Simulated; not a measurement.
# CoN6C6H3, r2SCAN: a self-consistent calculation at fixed positions

Program: an electronic-structure code (development build), plane waves with its own PAW datasets. The cell is strained, with displaced atoms. It was generated, and needn't be a real material.

## Input

Lengths are in Å, energies in eV and positions fractional. Keys for the starting density, mixing and convergence are left out.

```yaml
crystal:
  lattice:
    - [6.450897, -0.004431, 0.006109]
    - [-3.229286, 5.605228, -0.00654]
    - [0.005449, -0.003589, 5.793073]
  atoms:
    - { symbol: Co, position: [0.99458, 0.007778, 0.010964] }
    - { symbol: "N", position: [0.38787, 0.9996, 0.324004] }
    - { symbol: "N", position: [0.003724, 0.377732, 0.329866] }
    - { symbol: "N", position: [0.622001, 0.625838, 0.327794] }
    - { symbol: "N", position: [0.014862, 0.629837, 0.678289] }
    - { symbol: "N", position: [0.636358, 0.004901, 0.650987] }
    - { symbol: "N", position: [0.389337, 0.372688, 0.677043] }
    - { symbol: C, position: [0.2508, 0.994575, 0.187873] }
    - { symbol: C, position: [0.00289, 0.226386, 0.198034] }
    - { symbol: C, position: [0.746921, 0.731949, 0.204168] }
    - { symbol: C, position: [0.007108, 0.772807, 0.799608] }
    - { symbol: C, position: [0.765807, 0.014907, 0.804353] }
    - { symbol: C, position: [0.239369, 0.251247, 0.806641] }
    - { symbol: H, position: [0.505066, 0.00788, 0.498034] }
    - { symbol: H, position: [0.998996, 0.498873, 0.478907] }
    - { symbol: H, position: [0.527809, 0.521159, 0.511198] }
kpoints:
  mp_grid: { grid: [3, 3, 3], shift: [0.0, 0.5, 0.0] }
magnetization:
  spin_polarized: false
scf:
  occupations: { method: fermi_dirac }
  lower_state_search: "off"
hamiltonian:
  pseudopotentials: { kind: paw }
  xc: r2scan
basis:
  ecutwfc: 500
```

## Result

- Free energy: -8991.2581 eV per cell, -561.9536 eV per atom (its zero depends on the PAW datasets)
- Energy extrapolated to zero smearing: -8991.2581 eV per cell
- Valence electrons: 74
- k-points at the start of the run: 14
- Spin: not polarised

Electrons near each atom are the smooth valence density's integral over a sphere (radii in Å: Co 1.39, N 1.02, C 1.06, H 0.66). The spheres may overlap, only waves up to 11 Å⁻¹ are summed, and the values aren't ionic charges.

| Atom | Electrons |
|---|---|
| Co 1 | 18.00 |
| N 2 | 5.38 |
| N 3 | 5.28 |
| N 4 | 5.74 |
| N 5 | 5.31 |
| N 6 | 5.33 |
| N 7 | 5.37 |
| C 8 | 4.50 |
| C 9 | 4.43 |
| C 10 | 5.06 |
| C 11 | 4.49 |
| C 12 | 4.43 |
| C 13 | 4.54 |
| H 14 | 0.77 |
| H 15 | 0.72 |
| H 16 | 0.69 |

Long-wave Fourier components of the smooth valence density, as the integral over the cell of the density times exp(-iG·r), in electrons:

| h k l | d, Å | Re | Im |
|---|---|---|---|
| 0 0 1 | 5.793 | 6.84 | -1.28 |
| 0 1 0 | 5.603 | 18.1 | -0.88 |
| 1 -1 0 | 5.594 | 17.9 | 1.39 |
| 1 0 0 | 5.587 | 17.6 | 0.66 |
| 0 1 -1 | 4.030 | 17.4 | 0.03 |
| 1 -1 1 | 4.029 | 19.0 | -0.21 |
| 0 1 1 | 4.025 | 18.4 | -1.89 |
| 1 0 1 | 4.024 | 19.1 | -0.64 |
| 1 0 -1 | 4.020 | 18.1 | -0.47 |
| 1 -1 -1 | 4.020 | 18.3 | 1.15 |
| 1 -2 0 | 3.234 | -2.93 | 2.24 |
| 1 1 0 | 3.231 | -0.45 | 0.01 |
| 2 -1 0 | 3.225 | -1.93 | 2.88 |
| 0 0 2 | 2.897 | -6.99 | -1.75 |

This state isn't known to be the ground state. Spin polarisation was switched off, and a magnetic state may lie much lower.
